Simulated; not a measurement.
# V2O2Cl2, PBE0: a self-consistent calculation at fixed positions

Program: an electronic-structure code (development build), plane waves with its own PAW datasets. The cell is a crystal's, with a point defect. It was generated, and needn't be a real material.

## Input

Lengths are in Å, energies in eV and positions fractional. Keys for the starting density, mixing and convergence are left out.

```yaml
crystal:
  lattice:
    - [3.856556, 0.108186, 0.007942]
    - [0.094448, 3.230002, -0.057748]
    - [0.016619, -0.138419, 7.849041]
  atoms:
    - { symbol: V, position: [0.017324, 0.42635, 0.118473], spin: 2.0 }
    - { symbol: V, position: [0.54077, 0.0292, 0.892937], spin: 2.0 }
    - { symbol: O, position: [0.965709, 0.013106, 0.360197] }
    - { symbol: Cl, position: [0.471623, 0.478035, 0.68218] }
    - { symbol: Cl, position: [0.024027, 0.949109, 0.945634] }
    - { symbol: O, position: [0.487105, 0.543366, 0.046374] }
kpoints:
  mp_grid: { grid: [5, 6, 3], shift: [0, 0, 0] }
magnetization:
  spin_polarized: true
scf:
  occupations: { method: fermi_dirac }
hamiltonian:
  pseudopotentials: { kind: paw }
  xc: pbe0
basis:
  ecutwfc: 420
```

## Result

- Free energy: -9115.7171 eV per cell, -1519.2862 eV per atom (its zero depends on the PAW datasets)
- Energy extrapolated to zero smearing: -9115.7170 eV per cell
- Valence electrons: 52
- k-points at the start of the run: 46
- Spin: collinear
- Total spin moment of the cell: about 0.0 μB

Electrons near each atom are the smooth valence density's integral over a sphere (radii in Å: V 1.40, O 0.95, Cl 1.28). The spheres may overlap, only waves up to 11 Å⁻¹ are summed, and the values aren't ionic charges. The spin moments are the program's own, from other spheres that don't overlap.

| Atom | Electrons | Spin moment, μB |
|---|---|---|
| V 1 | 12.80 | 1.87 |
| V 2 | 13.49 | -1.22 |
| O 3 | 5.30 | -0.93 |
| Cl 4 | 6.31 | -0.02 |
| Cl 5 | 7.27 | -0.01 |
| O 6 | 5.82 | 0.04 |

Long-wave Fourier components of the smooth valence density, as its integral over the cell times exp(-iG·r), in electrons:

| h k l | d, Å | Re | Im |
|---|---|---|---|
| 0 0 1 | 7.845 | 23.1 | 1.04 |
| 0 0 2 | 3.923 | 6.94 | 1.43 |
| 1 0 0 | 3.852 | 0.31 | 0.60 |
| 1 0 1 | 3.465 | -2.90 | -16.5 |
| 1 0 -1 | 3.450 | -1.79 | 15.9 |
| 0 1 0 | 3.225 | 0.57 | -3.99 |
| 0 1 -1 | 3.021 | -0.01 | -7.33 |
| 0 1 1 | 2.946 | -2.85 | 4.55 |
| 1 0 2 | 2.756 | -4.77 | -4.76 |
| 1 0 -2 | 2.740 | 3.13 | 4.66 |
| 0 0 3 | 2.615 | 2.40 | -2.71 |
| 1 1 0 | 2.545 | -0.59 | 1.55 |
| 0 1 -2 | 2.536 | 2.75 | -21.7 |
| 0 1 2 | 2.448 | -1.07 | 23.2 |

This state isn't known to be the ground state. A hybrid can settle in a wrong state on a partly filled d or f shell, so these values are doubtful.
